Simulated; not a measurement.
# La2Co2AlC, r2SCAN: a self-consistent calculation at fixed positions

Program: an electronic-structure code (development build), plane waves with its own PAW datasets. The cell is strained, with displaced atoms. It was generated, and needn't be a real material.

## Input

Lengths are in Å, energies in eV and positions fractional. Keys for the starting density, mixing and convergence are left out.

```yaml
crystal:
  lattice:
    - [-2.079098, 3.040863, 4.521945]
    - [4.162927, 0.002303, 0.000629]
    - [2.082464, 3.041024, -4.520505]
  atoms:
    - { symbol: La, position: [0.180462, 0.681494, 0.816092] }
    - { symbol: La, position: [0.798259, 0.322831, 0.178067] }
    - { symbol: Co, position: [0.287872, 0.002688, 0.291026] }
    - { symbol: Co, position: [0.699307, 0.014513, 0.696252] }
    - { symbol: Al, position: [0.507174, 0.47776, 0.503491] }
    - { symbol: C, position: [0.997437, 0.999162, 0.998599] }
kpoints:
  mp_grid: { grid: [4, 5, 4], shift: [0.0, 0.5, 0.0] }
magnetization:
  spin_polarized: false
scf:
  occupations: { method: methfessel_paxton, width: 0.0261 }
  lower_state_search: "off"
hamiltonian:
  pseudopotentials: { kind: paw }
  xc: r2scan
basis:
  ecutwfc: 500
```

## Result

- Free energy: -23586.1435 eV per cell, -3931.0239 eV per atom (its zero depends on the PAW datasets)
- Energy extrapolated to zero smearing: -23586.1436 eV per cell
- Valence electrons: 63
- k-points at the start of the run: 42
- Spin: not polarised

Electrons near each atom are the smooth valence density's integral over a sphere (radii in Å: La 1.40, Co 1.39, Al 1.40, C 1.06). The spheres may overlap, only waves up to 11 Å⁻¹ are summed, and the values aren't ionic charges.

| Atom | Electrons |
|---|---|
| La 1 | 8.27 |
| La 2 | 8.26 |
| Co 3 | 17.24 |
| Co 4 | 17.21 |
| Al 5 | 2.38 |
| C 6 | 3.97 |

Long-wave Fourier components of the smooth valence density, as its integral over the cell times exp(-iG·r), in electrons:

| h k l | d, Å | Re | Im |
|---|---|---|---|
| 1 0 0 | 5.048 | -1.43 | 0.17 |
| 0 0 1 | 5.046 | -1.14 | -0.17 |
| 1 0 -1 | 4.521 | 25.2 | -0.47 |
| 0 1 0 | 3.782 | 25.0 | -1.62 |
| 1 -1 -1 | 3.781 | 25.9 | 1.50 |
| 0 1 1 | 3.437 | -13.3 | 0.21 |
| 1 -1 0 | 3.433 | -14.6 | -1.73 |
| 1 0 1 | 3.041 | -10.2 | -1.02 |
| 1 1 0 | 2.737 | 1.37 | 0.42 |
| 1 -1 -2 | 2.736 | 0.58 | 0.03 |
| 2 -1 -1 | 2.735 | 0.47 | -0.07 |
| 0 1 -1 | 2.734 | -1.08 | 0.67 |
| 2 0 -1 | 2.701 | -10.3 | -0.88 |
| 1 0 -2 | 2.700 | -11.8 | 0.11 |

This state isn't known to be the ground state.
